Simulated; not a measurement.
# Sn2TmRu2, a composed functional: a self-consistent calculation at fixed positions

Program: an electronic-structure code (development build), plane waves with its own PAW datasets. The cell is a known structure type with other elements put in, then strained and with its atoms displaced. It was generated, and needn't be a real material.

## Input

Lengths are in Å, energies in eV and positions fractional. Keys for the starting density, mixing and convergence are left out.

```yaml
crystal:
  lattice:
    - [-0.047359, 4.538594, -0.012103]
    - [4.623268, -0.047359, -0.018891]
    - [2.309977, 2.259727, -5.280196]
  atoms:
    - { symbol: Sn, position: [0.413697, 0.390789, 0.269689] }
    - { symbol: Sn, position: [0.619624, 0.622322, 0.717823] }
    - { symbol: Tm, position: [0.996247, 0.039713, 0.966915] }
    - { symbol: Ru, position: [0.740223, 0.22881, 0.480915] }
    - { symbol: Ru, position: [0.276133, 0.782105, 0.48461] }
kpoints:
  mp_grid: { grid: [4, 4, 4], shift: [0.0, 0.5, 0.5] }
magnetization:
  spin_polarized: false
scf:
  occupations: { method: fermi_dirac, width: 0.0969 }
  lower_state_search: "off"
hamiltonian:
  pseudopotentials: { kind: paw }
  xc: { exchange: { rpbe: 0.28, pbe: 0.72 }, correlation: lda }
basis:
  ecutwfc: 420
```

## Result

- Free energy: -37021.3261 eV per cell, -7404.2652 eV per atom (its zero depends on the PAW datasets)
- Energy extrapolated to zero smearing: -37021.1051 eV per cell
- Valence electrons: 83
- k-points at the start of the run: 32
- Spin: not polarised

Electrons near each atom are the smooth valence density's integral over a sphere (radii in Å: Sn 1.40, Tm 1.40, Ru 1.40). The spheres may overlap, only waves up to 11 Å⁻¹ are summed, and the values aren't ionic charges.

| Atom | Electrons |
|---|---|
| Sn 1 | 12.77 |
| Sn 2 | 12.62 |
| Tm 3 | 20.77 |
| Ru 4 | 15.37 |
| Ru 5 | 15.28 |

Long-wave Fourier components of the smooth valence density, as its integral over the cell times exp(-iG·r), in electrons:

| h k l | d, Å | Re | Im |
|---|---|---|---|
| 0 0 1 | 5.264 | -11.3 | 1.02 |
| 0 1 1 | 4.246 | 2.95 | -1.09 |
| 0 1 0 | 4.220 | 6.53 | -4.08 |
| 1 0 1 | 4.176 | 11.4 | 5.03 |
| 1 0 0 | 4.159 | -0.74 | 2.30 |
| 1 -1 0 | 3.272 | 12.4 | 3.73 |
| 1 1 1 | 3.205 | 12.7 | -2.49 |
| 0 1 2 | 2.807 | 32.6 | 3.67 |
| 0 1 -1 | 2.784 | 22.6 | -7.24 |
| 1 0 2 | 2.784 | 25.7 | 5.66 |
| 1 -1 -1 | 2.782 | 31.8 | -1.12 |
| 1 -1 1 | 2.777 | 27.7 | 8.73 |
| 1 0 -1 | 2.769 | 27.5 | -4.63 |
| 1 1 2 | 2.749 | 24.1 | 5.58 |

This state isn't known to be the ground state.
